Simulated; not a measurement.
# Mn2Fe4N8, a composed functional: a self-consistent calculation at fixed positions

Program: an electronic-structure code (development build), plane waves with its own PAW datasets. The cell is a known structure type with other elements put in, then strained and with its atoms displaced. It was generated, and needn't be a real material.

## Input

Lengths are in Å, energies in eV and positions fractional. Keys for the starting density, mixing and convergence are left out.

```yaml
crystal:
  lattice:
    - [0.075649, 4.284197, 4.288803]
    - [4.18404, -0.000484, 4.364937]
    - [4.237985, 4.414276, -0.054429]
  atoms:
    - { symbol: Mn, position: [0.016561, 0.005232, 0.996802] }
    - { symbol: Mn, position: [0.246492, 0.251149, 0.233186] }
    - { symbol: Fe, position: [0.632853, 0.627162, 0.630701] }
    - { symbol: Fe, position: [0.137757, 0.628605, 0.619199] }
    - { symbol: Fe, position: [0.642315, 0.61244, 0.122714] }
    - { symbol: Fe, position: [0.619569, 0.118149, 0.623422] }
    - { symbol: "N", position: [0.377217, 0.36796, 0.37235] }
    - { symbol: "N", position: [0.40317, 0.875626, 0.845937] }
    - { symbol: "N", position: [0.372638, 0.371674, 0.869549] }
    - { symbol: "N", position: [0.898093, 0.370832, 0.866785] }
    - { symbol: "N", position: [0.879283, 0.388304, 0.376419] }
    - { symbol: "N", position: [0.859436, 0.873591, 0.877082] }
    - { symbol: "N", position: [0.386717, 0.877337, 0.352596] }
    - { symbol: "N", position: [0.862511, 0.873578, 0.393139] }
kpoints:
  mp_grid: { grid: [4, 4, 4], shift: [0.0, 0.0, 0.5] }
magnetization:
  spin_polarized: false
scf:
  occupations: { method: gaussian, width: 0.0372 }
  lower_state_search: "off"
hamiltonian:
  pseudopotentials: { kind: paw }
  xc: { exchange: r2scan, correlation: pbe }
basis:
  ecutwfc: 500
```

## Result

- Free energy: -28817.1790 eV per cell, -2058.3699 eV per atom (its zero depends on the PAW datasets)
- Energy extrapolated to zero smearing: -28817.1741 eV per cell
- Valence electrons: 134
- k-points at the start of the run: 32
- Spin: not polarised

Electrons near each atom are the smooth valence density's integral over a sphere (radii in Å: Mn 1.40, Fe 1.40, N 1.02). The spheres may overlap, only waves up to 11 Å⁻¹ are summed, and the values aren't ionic charges.

| Atom | Electrons |
|---|---|
| Mn 1 | 15.09 |
| Mn 2 | 15.61 |
| Fe 3 | 15.81 |
| Fe 4 | 15.67 |
| Fe 5 | 15.69 |
| Fe 6 | 15.88 |
| N 7 | 4.69 |
| N 8 | 4.83 |
| N 9 | 4.77 |
| N 10 | 4.78 |
| N 11 | 4.80 |
| N 12 | 4.67 |
| N 13 | 4.73 |
| N 14 | 4.73 |

Long-wave Fourier components of the smooth valence density, as its integral over the cell times exp(-iG·r), in electrons:

| h k l | d, Å | Re | Im |
|---|---|---|---|
| 0 0 1 | 5.043 | -6.14 | 7.86 |
| 1 1 1 | 4.963 | -7.79 | -9.84 |
| 0 1 0 | 4.958 | -6.81 | 6.36 |
| 1 0 0 | 4.846 | -6.86 | 6.63 |
| 1 1 0 | 4.353 | -4.21 | -1.81 |
| 1 0 1 | 4.346 | 1.01 | -2.58 |
| 0 1 1 | 4.172 | -2.29 | -1.38 |
| 0 1 -1 | 3.123 | 20.8 | -3.84 |
| 1 1 2 | 3.057 | 20.2 | 4.09 |
| 2 1 1 | 3.030 | 20.3 | 2.56 |
| 1 2 1 | 3.021 | 20.4 | -2.01 |
| 1 0 -1 | 3.003 | 20.5 | 0.30 |
| 1 -1 0 | 2.965 | 20.1 | -0.68 |
| 1 0 2 | 2.655 | 24.5 | 23.9 |

This state isn't known to be the ground state.
